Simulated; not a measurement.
# Sr2Cu3Cl2O4C, a composed functional: a self-consistent calculation at fixed positions

Program: an electronic-structure code (development build), plane waves with its own PAW datasets. The cell is a crystal's, with a point defect. It was generated, and needn't be a real material.

## Input

Lengths are in Å, energies in eV and positions fractional. Keys for the starting density, mixing and convergence are left out.

```yaml
crystal:
  lattice:
    - [0.007993, 5.526876, 0.002338]
    - [5.463258, 0.007993, -0.001946]
    - [2.737869, 2.76474, -6.356349]
  atoms:
    - { symbol: Sr, position: [0.356236, 0.372895, 0.278122] }
    - { symbol: Sr, position: [0.658034, 0.623375, 0.731939] }
    - { symbol: Cu, position: [0.483905, 0.00208, 0.985662] }
    - { symbol: Cu, position: [0.999909, 0.504426, 0.013541] }
    - { symbol: Cu, position: [0.001551, 0.969132, 0.981477] }
    - { symbol: Cl, position: [0.764427, 0.296406, 0.495138] }
    - { symbol: Cl, position: [0.230943, 0.766108, 0.507766] }
    - { symbol: O, position: [0.255633, 0.248548, 0.99736] }
    - { symbol: O, position: [0.247957, 0.764917, 0.0146] }
    - { symbol: O, position: [0.749904, 0.766132, 0.997509] }
    - { symbol: O, position: [0.696487, 0.241669, 0.017294] }
    - { symbol: C, position: [0.885047, 0.605685, 0.326461] }
kpoints:
  mp_grid: { grid: [4, 4, 3], shift: [0.5, 0.5, 0.5] }
magnetization:
  spin_polarized: false
scf:
  occupations: { method: gaussian, width: 0.0408 }
  lower_state_search: "off"
hamiltonian:
  pseudopotentials: { kind: paw }
  xc: { exchange: rpbe, correlation: lyp }
total_charge: 2
basis:
  ecutwfc: 420
```

## Result

- Free energy: -31708.6156 eV per cell, -2642.3846 eV per atom (its zero depends on the PAW datasets)
- Energy extrapolated to zero smearing: -31708.6112 eV per cell
- Valence electrons: 117
- k-points at the start of the run: 24
- Spin: not polarised

Electrons near each atom are the smooth valence density's integral over a sphere (radii in Å: Sr 1.40, Cu 1.40, Cl 1.28, O 0.95, C 1.06). The spheres may overlap, only waves up to 11 Å⁻¹ are summed, and the values aren't ionic charges.

| Atom | Electrons |
|---|---|
| Sr 1 | 7.99 |
| Sr 2 | 8.04 |
| Cu 3 | 19.66 |
| Cu 4 | 18.69 |
| Cu 5 | 19.41 |
| Cl 6 | 6.47 |
| Cl 7 | 6.15 |
| O 8 | 5.62 |
| O 9 | 5.75 |
| O 10 | 5.72 |
| O 11 | 5.58 |
| C 12 | 3.55 |

Long-wave Fourier components of the smooth valence density, as its integral over the cell times exp(-iG·r), in electrons:

| h k l | d, Å | Re | Im |
|---|---|---|---|
| 0 0 1 | 6.356 | 59.5 | -1.76 |
| 1 0 0 | 5.070 | 10.3 | 0.10 |
| 1 0 1 | 5.067 | 4.99 | -4.96 |
| 0 1 1 | 5.021 | 12.3 | 9.05 |
| 0 1 0 | 5.018 | 4.42 | 5.81 |
| 1 1 1 | 3.891 | -12.3 | 8.16 |
| 1 -1 0 | 3.880 | -13.5 | -12.5 |
| 1 0 -1 | 3.364 | 19.0 | -0.19 |
| 1 0 2 | 3.362 | 19.6 | -3.90 |
| 0 1 2 | 3.350 | 23.6 | 8.93 |
| 0 1 -1 | 3.347 | 25.0 | -3.62 |
| 1 1 0 | 3.319 | -12.1 | 2.51 |
| 1 1 2 | 3.318 | -7.88 | 1.52 |
| 1 -1 -1 | 3.313 | -8.45 | -6.88 |

This state isn't known to be the ground state.
